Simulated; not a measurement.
# CuN4, B3LYP: a self-consistent calculation at fixed positions

Program: an electronic-structure code (development build), plane waves with its own PAW datasets. The system is an isolated atom, molecule or cluster in a periodic box.

## Input

Lengths are in Å, energies in eV and positions fractional. Keys for the starting density, mixing and convergence are left out.

```yaml
crystal:
  lattice:
    - [9.459119, 0.0, 0.0]
    - [0.0, 9.459119, 0.0]
    - [0.0, 0.0, 9.459119]
  atoms:
    - { symbol: Cu, position: [0.5, 0.5, 0.5], spin: 1 }
    - { symbol: "N", position: [0.615721139, 0.615721139, 0.615721139] }
    - { symbol: "N", position: [0.615721139, 0.384278861, 0.384278861] }
    - { symbol: "N", position: [0.384278861, 0.615721139, 0.384278861] }
    - { symbol: "N", position: [0.384278861, 0.384278861, 0.615721139] }
kpoints:
  mp_grid: { grid: [1, 1, 1], shift: [0, 0, 0] }
magnetization:
  spin_polarized: true
scf:
  occupations: { method: fermi_dirac }
hamiltonian:
  pseudopotentials: { kind: paw }
  xc: b3lyp
basis:
  ecutwfc: 420
```

## Result

- Free energy: -8156.4753 eV per cell, -1631.2951 eV per atom (its zero depends on the PAW datasets)
- Energy extrapolated to zero smearing: -8156.4753 eV per cell
- Valence electrons: 39
- k-points at the start of the run: 1
- Spin: collinear
- Total spin moment of the cell: about 5.0 μB

Electrons near each atom are the smooth valence density's integral over a sphere (radii in Å: Cu 1.40, N 1.02). The spheres may overlap, only waves up to 11 Å⁻¹ are summed, and the values aren't ionic charges. The spin moments are the program's own, from other spheres that don't overlap.

| Atom | Electrons | Spin moment, μB |
|---|---|---|
| Cu 1 | 19.38 | 0.21 |
| N 2 | 4.25 | 1.71 |
| N 3 | 4.25 | 1.71 |
| N 4 | 4.25 | 1.71 |
| N 5 | 4.22 | -1.74 |

Long-wave Fourier components of the smooth valence density, as its integral over the cell times exp(-iG·r), in electrons:

| h k l | d, Å | Re | Im |
|---|---|---|---|
| 0 0 1 | 9.459 | -32.5 | -0.06 |
| 0 1 0 | 9.459 | -32.5 | 0.06 |
| 1 0 0 | 9.459 | -32.5 | 0.06 |
| 0 1 1 | 6.689 | 27.8 | 0.00 |
| 0 1 -1 | 6.689 | 27.9 | -0.07 |
| 1 0 1 | 6.689 | 27.8 | 0.00 |
| 1 0 -1 | 6.689 | 27.9 | -0.07 |
| 1 1 0 | 6.689 | 27.9 | -0.07 |
| 1 -1 0 | 6.689 | 27.8 | 0.00 |
| 1 1 1 | 5.461 | -24.4 | -5.20 |
| 1 1 -1 | 5.461 | -24.5 | 5.29 |
| 1 -1 1 | 5.461 | -24.4 | 5.20 |
| 1 -1 -1 | 5.461 | -24.4 | -5.20 |
| 0 0 2 | 4.730 | 18.6 | 0.12 |

This state isn't known to be the ground state.
